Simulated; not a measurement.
# NaTlCs2Br6Cl, r2SCAN: a self-consistent calculation at fixed positions

Program: an electronic-structure code (development build), plane waves with its own PAW datasets. The cell is a crystal's, with a point defect. It was generated, and needn't be a real material.

## Input

Lengths are in Å, energies in eV and positions fractional. Keys for the starting density, mixing and convergence are left out.

```yaml
crystal:
  lattice:
    - [0.00418, 5.581057, 5.574263]
    - [5.57689, 0.00582, 5.572623]
    - [5.580986, 5.583513, 0.001725]
  atoms:
    - { symbol: Na, position: [0.997155, 0.995584, 0.002261] }
    - { symbol: Tl, position: [0.500923, 0.495263, 0.498255] }
    - { symbol: Cs, position: [0.246971, 0.256424, 0.249175] }
    - { symbol: Cs, position: [0.747634, 0.748002, 0.745709] }
    - { symbol: Br, position: [0.749607, 0.259268, 0.245981] }
    - { symbol: Br, position: [0.248107, 0.752071, 0.256312] }
    - { symbol: Br, position: [0.24752, 0.746242, 0.752079] }
    - { symbol: Br, position: [0.750182, 0.246446, 0.741762] }
    - { symbol: Br, position: [0.256333, 0.246318, 0.754455] }
    - { symbol: Br, position: [0.751839, 0.74972, 0.244182] }
    - { symbol: Cl, position: [0.708512, 0.314439, 0.993181] }
kpoints:
  mp_grid: { grid: [3, 3, 3], shift: [0.0, 0.0, 0.5] }
magnetization:
  spin_polarized: false
scf:
  occupations: { method: fermi_dirac }
  lower_state_search: "off"
hamiltonian:
  pseudopotentials: { kind: paw }
  xc: r2scan
basis:
  ecutwfc: 500
```

## Result

- Free energy: -42169.7840 eV per cell, -3833.6167 eV per atom (its zero depends on the PAW datasets)
- Energy extrapolated to zero smearing: -42169.7560 eV per cell
- Valence electrons: 89
- k-points at the start of the run: 14
- Spin: not polarised

Electrons near each atom are the smooth valence density's integral over a sphere (radii in Å: Na 1.40, Tl 1.40, Cs 1.40, Br 1.40, Cl 1.28). The spheres may overlap, only waves up to 11 Å⁻¹ are summed, and the values aren't ionic charges.

| Atom | Electrons |
|---|---|
| Na 1 | 8.47 |
| Tl 2 | 11.30 |
| Cs 3 | 6.67 |
| Cs 4 | 6.68 |
| Br 5 | 6.52 |
| Br 6 | 6.12 |
| Br 7 | 6.12 |
| Br 8 | 6.34 |
| Br 9 | 6.13 |
| Br 10 | 6.13 |
| Cl 11 | 6.76 |

Long-wave Fourier components of the smooth valence density, as its integral over the cell times exp(-iG·r), in electrons:

| h k l | d, Å | Re | Im |
|---|---|---|---|
| 1 1 1 | 6.443 | 2.14 | -0.64 |
| 0 0 1 | 6.441 | 3.03 | 0.09 |
| 1 0 0 | 6.437 | -4.36 | 5.58 |
| 0 1 0 | 6.434 | -5.68 | -5.15 |
| 1 0 1 | 5.579 | 15.3 | 4.84 |
| 0 1 1 | 5.577 | 15.1 | -4.33 |
| 1 1 0 | 5.573 | 22.2 | -0.06 |
| 1 1 2 | 3.947 | 21.4 | 0.33 |
| 2 1 1 | 3.944 | 15.8 | 5.66 |
| 1 2 1 | 3.942 | 14.3 | -2.66 |
| 1 0 -1 | 3.942 | 15.6 | 4.79 |
| 0 1 -1 | 3.942 | 14.5 | -4.19 |
| 1 -1 0 | 3.941 | 13.1 | -3.54 |
| 2 1 2 | 3.366 | -1.95 | 4.01 |

This state isn't known to be the ground state.
